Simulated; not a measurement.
# B4Ir4Ca2, a composed functional: a self-consistent calculation at fixed positions

Program: an electronic-structure code (development build), plane waves with its own PAW datasets. The cell is a known structure type with other elements put in, then strained and with its atoms displaced. It was generated, and needn't be a real material.

## Input

Lengths are in Å, energies in eV and positions fractional. Keys for the starting density, mixing and convergence are left out.

```yaml
crystal:
  lattice:
    - [0.054313, 4.456385, 2.973605]
    - [-0.000777, -4.396583, 2.880701]
    - [5.136198, 0.001563, -2.879653]
  atoms:
    - { symbol: B, position: [0.738227, 0.81985, 0.259725] }
    - { symbol: B, position: [0.061183, 0.464259, 0.284714] }
    - { symbol: B, position: [0.264229, 0.146376, 0.758893] }
    - { symbol: B, position: [0.916378, 0.557848, 0.763624] }
    - { symbol: Ir, position: [0.737883, 0.52567, 0.979234] }
    - { symbol: Ir, position: [0.988984, 0.768777, 0.478047] }
    - { symbol: Ir, position: [0.3102, 0.513786, 0.078472] }
    - { symbol: Ir, position: [0.032255, 0.276097, 0.518489] }
    - { symbol: Ca, position: [0.411333, 0.143492, 0.308573] }
    - { symbol: Ca, position: [0.62111, 0.841815, 0.724916] }
kpoints:
  mp_grid: { grid: [4, 4, 4], shift: [0.0, 0.0, 0.5] }
magnetization:
  spin_polarized: false
scf:
  occupations: { method: fermi_dirac }
  lower_state_search: "off"
hamiltonian:
  pseudopotentials: { kind: paw }
  xc:
    exchange: { pbe: { weight: 1.0, kappa: 0.526, mu: 0.1988 } }
    correlation: lda
basis:
  ecutwfc: 420
```

## Result

- Free energy: -52220.7969 eV per cell, -5222.0797 eV per atom (its zero depends on the PAW datasets)
- Energy extrapolated to zero smearing: -52220.7658 eV per cell
- Valence electrons: 100
- k-points at the start of the run: 32
- Spin: not polarised

Electrons near each atom are the smooth valence density's integral over a sphere (radii in Å: B 1.15, Ir 1.40, Ca 1.40). The spheres may overlap, only waves up to 11 Å⁻¹ are summed, and the values aren't ionic charges.

| Atom | Electrons |
|---|---|
| B 1 | 4.34 |
| B 2 | 3.73 |
| B 3 | 3.48 |
| B 4 | 3.50 |
| Ir 5 | 16.91 |
| Ir 6 | 17.23 |
| Ir 7 | 16.55 |
| Ir 8 | 16.77 |
| Ca 9 | 8.69 |
| Ca 10 | 8.71 |

Long-wave Fourier components of the smooth valence density, as the integral over the cell of the density times exp(-iG·r), in electrons:

| h k l | d, Å | Re | Im |
|---|---|---|---|
| 0 0 1 | 5.162 | -5.99 | -4.69 |
| 1 0 0 | 4.486 | 12.1 | 0.62 |
| 1 -1 0 | 4.426 | 10.8 | -0.79 |
| 1 0 -1 | 4.410 | -14.8 | 2.30 |
| 0 1 0 | 4.394 | -20.0 | 4.24 |
| 0 1 -1 | 4.365 | -20.2 | -0.03 |
| 1 -1 1 | 3.380 | -0.53 | -0.33 |
| 1 -1 -1 | 3.340 | 6.93 | -1.15 |
| 1 1 -1 | 2.926 | -3.63 | -0.20 |
| 1 0 1 | 2.851 | -30.4 | 5.01 |
| 0 1 1 | 2.815 | -22.8 | 5.93 |
| 1 0 -2 | 2.793 | 27.5 | -0.61 |
| 0 1 -2 | 2.793 | -18.4 | -6.26 |
| 2 -1 0 | 2.585 | 10.6 | -1.02 |

This state isn't known to be the ground state.
